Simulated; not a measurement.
# I2Cl4Cs2Ti, PBE: a self-consistent calculation at fixed positions

Program: an electronic-structure code (development build), plane waves with its own PAW datasets. The cell is a known structure type with other elements put in, at an estimated volume. It was generated, and needn't be a real material.

## Input

Lengths are in Å, energies in eV and positions fractional. Keys for the starting density, mixing and convergence are left out.

```yaml
crystal:
  lattice:
    - [-4.02850612, 4.02850612, 4.44611747]
    - [4.02850612, -4.02850612, 4.44611747]
    - [4.02850612, 4.02850612, -4.44611747]
  atoms:
    - { symbol: I, position: [0.34743, 0.34743, 0.0] }
    - { symbol: I, position: [0.65257, 0.65257, 0.0] }
    - { symbol: Cl, position: [0.1997, 0.1997, 0.3994] }
    - { symbol: Cl, position: [0.1997, 0.8003, 0.0] }
    - { symbol: Cl, position: [0.8003, 0.8003, 0.6006] }
    - { symbol: Cl, position: [0.8003, 0.1997, 0.0] }
    - { symbol: Cs, position: [0.75, 0.25, 0.5] }
    - { symbol: Cs, position: [0.25, 0.75, 0.5] }
    - { symbol: Ti, position: [0.0, 0.0, 0.0] }
kpoints:
  mp_grid: { grid: [3, 3, 3], shift: [0.0, 0.0, 0.0] }
magnetization:
  spin_polarized: false
scf:
  occupations: { method: methfessel_paxton, width: 0.0176 }
hamiltonian:
  pseudopotentials: { kind: paw }
  xc: pbe
basis:
  ecutwfc: 420
```

## Result

- Free energy: -33197.6206 eV per cell, -3688.6245 eV per atom (its zero depends on the PAW datasets)
- Energy extrapolated to zero smearing: -33197.6206 eV per cell
- Valence electrons: 92
- k-points at the start of the run: 6
- Spin: not polarised

Electrons near each atom are the smooth valence density's integral over a sphere (radii in Å: I 1.40, Cl 1.28, Cs 1.40, Ti 1.40). The spheres may overlap, only waves up to 11 Å⁻¹ are summed, and the values aren't ionic charges.

| Atom | Electrons |
|---|---|
| I 1 | 15.16 |
| I 2 | 15.16 |
| Cl 3 | 6.26 |
| Cl 4 | 6.26 |
| Cl 5 | 6.26 |
| Cl 6 | 6.26 |
| Cs 7 | 6.68 |
| Cs 8 | 6.68 |
| Ti 9 | 11.08 |

Long-wave Fourier components of the smooth valence density, as its integral over the cell times exp(-iG·r), in electrons:

| h k l | d, Å | Re | Im |
|---|---|---|---|
| 0 1 0 | 5.971 | 0.69 | 0.00 |
| 0 1 -1 | 5.971 | 0.69 | 0.00 |
| 1 0 0 | 5.971 | 0.69 | 0.00 |
| 1 0 -1 | 5.971 | 0.69 | 0.00 |
| 0 0 1 | 5.697 | 28.7 | 0.00 |
| 1 -1 0 | 5.697 | 28.7 | 0.00 |
| 1 1 -1 | 4.446 | 10.2 | 0.00 |
| 1 -1 1 | 4.029 | 27.4 | 0.00 |
| 1 -1 -1 | 4.029 | 27.4 | 0.00 |
| 0 2 -1 | 3.505 | 9.63 | 0.00 |
| 1 1 0 | 3.505 | 9.63 | 0.00 |
| 1 1 -2 | 3.505 | 9.63 | 0.00 |
| 2 0 -1 | 3.505 | 9.63 | 0.00 |
| 0 1 1 | 3.340 | -8.96 | 0.00 |

This state isn't known to be the ground state.
